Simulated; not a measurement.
# O2C2H4, r2SCAN: a self-consistent calculation at fixed positions

Program: an electronic-structure code (development build), plane waves with its own PAW datasets. The system is an isolated atom, molecule or cluster in a periodic box.

## Input

Lengths are in Å, energies in eV and positions fractional. Keys for the starting density, mixing and convergence are left out.

```yaml
crystal:
  lattice:
    - [13.846076, 0.0, 0.0]
    - [0.0, 15.284817, 0.0]
    - [0.0, 0.0, 14.823149]
  atoms:
    - { symbol: O, position: [0.572819166, 0.462934871, 0.479820717] }
    - { symbol: C, position: [0.562131587, 0.538451929, 0.532811955] }
    - { symbol: O, position: [0.566099597, 0.613029179, 0.493259419] }
    - { symbol: C, position: [0.482599734, 0.446268408, 0.440211072] }
    - { symbol: H, position: [0.551056267, 0.536733919, 0.600976951] }
    - { symbol: H, position: [0.427180834, 0.436680084, 0.489499204] }
    - { symbol: H, position: [0.461901587, 0.499564116, 0.399461489] }
    - { symbol: H, position: [0.486364376, 0.386970821, 0.399023049] }
kpoints:
  mp_grid: { grid: [1, 1, 1], shift: [0.0, 0.0, 0.0] }
magnetization:
  spin_polarized: false
scf:
  occupations: { method: fermi_dirac }
  lower_state_search: "off"
hamiltonian:
  pseudopotentials: { kind: paw }
  xc: r2scan
basis:
  ecutwfc: 500
```

## Result

- Free energy: -1701.9067 eV per cell, -212.7383 eV per atom (its zero depends on the PAW datasets)
- Energy extrapolated to zero smearing: -1701.9067 eV per cell
- Valence electrons: 24
- k-points at the start of the run: 1
- Spin: not polarised

Electrons near each atom are the smooth valence density's integral over a sphere (radii in Å: O 0.95, C 1.06, H 0.66). The spheres may overlap, only waves up to 11 Å⁻¹ are summed, and the values aren't ionic charges.

| Atom | Electrons |
|---|---|
| O 1 | 6.00 |
| C 2 | 5.03 |
| O 3 | 5.82 |
| C 4 | 4.87 |
| H 5 | 0.96 |
| H 6 | 0.92 |
| H 7 | 0.94 |
| H 8 | 0.88 |

Long-wave Fourier components of the smooth valence density, as its integral over the cell times exp(-iG·r), in electrons:

| h k l | d, Å | Re | Im |
|---|---|---|---|
| 0 1 0 | 15.285 | -21.2 | 1.47 |
| 0 0 1 | 14.823 | -22.6 | -2.36 |
| 1 0 0 | 13.846 | -21.9 | 5.74 |
| 0 1 1 | 10.641 | 18.9 | 0.47 |
| 0 1 -1 | 10.641 | 21.1 | -3.67 |
| 1 1 0 | 10.262 | 17.6 | -6.23 |
| 1 -1 0 | 10.262 | 21.1 | -3.77 |
| 1 0 1 | 10.118 | 20.3 | -3.37 |
| 1 0 -1 | 10.118 | 20.9 | -7.88 |
| 1 1 1 | 8.437 | -15.1 | 4.26 |
| 1 1 -1 | 8.437 | -18.0 | 8.24 |
| 1 -1 1 | 8.437 | -20.6 | 1.57 |
| 1 -1 -1 | 8.437 | -19.1 | 5.50 |
| 0 2 0 | 7.642 | 14.3 | -1.39 |

This state isn't known to be the ground state.
